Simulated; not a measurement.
# SbFe2Na3O6, a composed functional: a self-consistent calculation at fixed positions

Program: an electronic-structure code (development build), plane waves with its own PAW datasets. The cell is strained, with displaced atoms. It was generated, and needn't be a real material.

## Input

Lengths are in Å, energies in eV and positions fractional. Keys for the starting density, mixing and convergence are left out.

```yaml
crystal:
  lattice:
    - [2.739589, 4.728786, 0.002597]
    - [2.761746, -4.74159, -0.00817]
    - [1.845001, -0.010557, -5.545325]
  atoms:
    - { symbol: Sb, position: [0.991569, 0.00789, 0.005423] }
    - { symbol: Fe, position: [0.648441, 0.322719, 0.007421] }
    - { symbol: Fe, position: [0.327444, 0.663814, 0.005308] }
    - { symbol: Na, position: [0.510488, 0.513057, 0.502628] }
    - { symbol: Na, position: [0.835415, 0.15706, 0.508302] }
    - { symbol: Na, position: [0.17116, 0.836111, 0.494477] }
    - { symbol: O, position: [0.615731, 0.91496, 0.219061] }
    - { symbol: O, position: [0.070393, 0.377469, 0.790697] }
    - { symbol: O, position: [0.372132, 0.054454, 0.802458] }
    - { symbol: O, position: [0.934865, 0.620665, 0.207645] }
    - { symbol: O, position: [0.735949, 0.7329, 0.797363] }
    - { symbol: O, position: [0.254708, 0.246418, 0.197981] }
kpoints:
  mp_grid: { grid: [4, 4, 3], shift: [0.5, 0.0, 0.0] }
magnetization:
  spin_polarized: false
scf:
  occupations: { method: fermi_dirac }
  lower_state_search: "off"
hamiltonian:
  pseudopotentials: { kind: paw }
  xc: { exchange: { slater: 0.56, b88: 0.44 }, correlation: vwn5 }
basis:
  ecutwfc: 420
```

## Result

- Free energy: -23192.5615 eV per cell, -1932.7135 eV per atom (its zero depends on the PAW datasets)
- Energy extrapolated to zero smearing: -23192.4854 eV per cell
- Valence electrons: 110
- k-points at the start of the run: 24
- Spin: not polarised

Electrons near each atom are the smooth valence density's integral over a sphere (radii in Å: Sb 1.40, Fe 1.40, Na 1.40, O 0.95). The spheres may overlap, only waves up to 11 Å⁻¹ are summed, and the values aren't ionic charges.

| Atom | Electrons |
|---|---|
| Sb 1 | 13.63 |
| Fe 2 | 15.47 |
| Fe 3 | 15.48 |
| Na 4 | 8.44 |
| Na 5 | 8.40 |
| Na 6 | 8.40 |
| O 7 | 5.67 |
| O 8 | 5.65 |
| O 9 | 5.62 |
| O 10 | 5.62 |
| O 11 | 5.61 |
| O 12 | 5.66 |

Long-wave Fourier components of the smooth valence density, as its integral over the cell times exp(-iG·r), in electrons:

| h k l | d, Å | Re | Im |
|---|---|---|---|
| 0 0 1 | 5.543 | 26.0 | -1.40 |
| 1 -1 0 | 4.735 | 1.44 | 1.07 |
| 0 1 0 | 4.577 | 0.31 | 0.59 |
| 1 0 0 | 4.563 | -1.81 | -0.60 |
| 0 1 1 | 4.142 | -0.23 | -2.30 |
| 1 0 1 | 4.125 | -2.01 | -1.36 |
| 1 -1 -1 | 3.604 | -0.71 | -0.50 |
| 1 -1 1 | 3.596 | -2.37 | -0.44 |
| 0 1 -1 | 3.127 | -3.77 | -1.57 |
| 1 0 -1 | 3.125 | -3.66 | -1.60 |
| 0 0 2 | 2.772 | 27.4 | -2.01 |
| 0 1 2 | 2.732 | -4.26 | 0.11 |
| 1 0 2 | 2.726 | -3.54 | -0.74 |
| 1 1 1 | 2.715 | 9.89 | 2.45 |

This state isn't known to be the ground state.
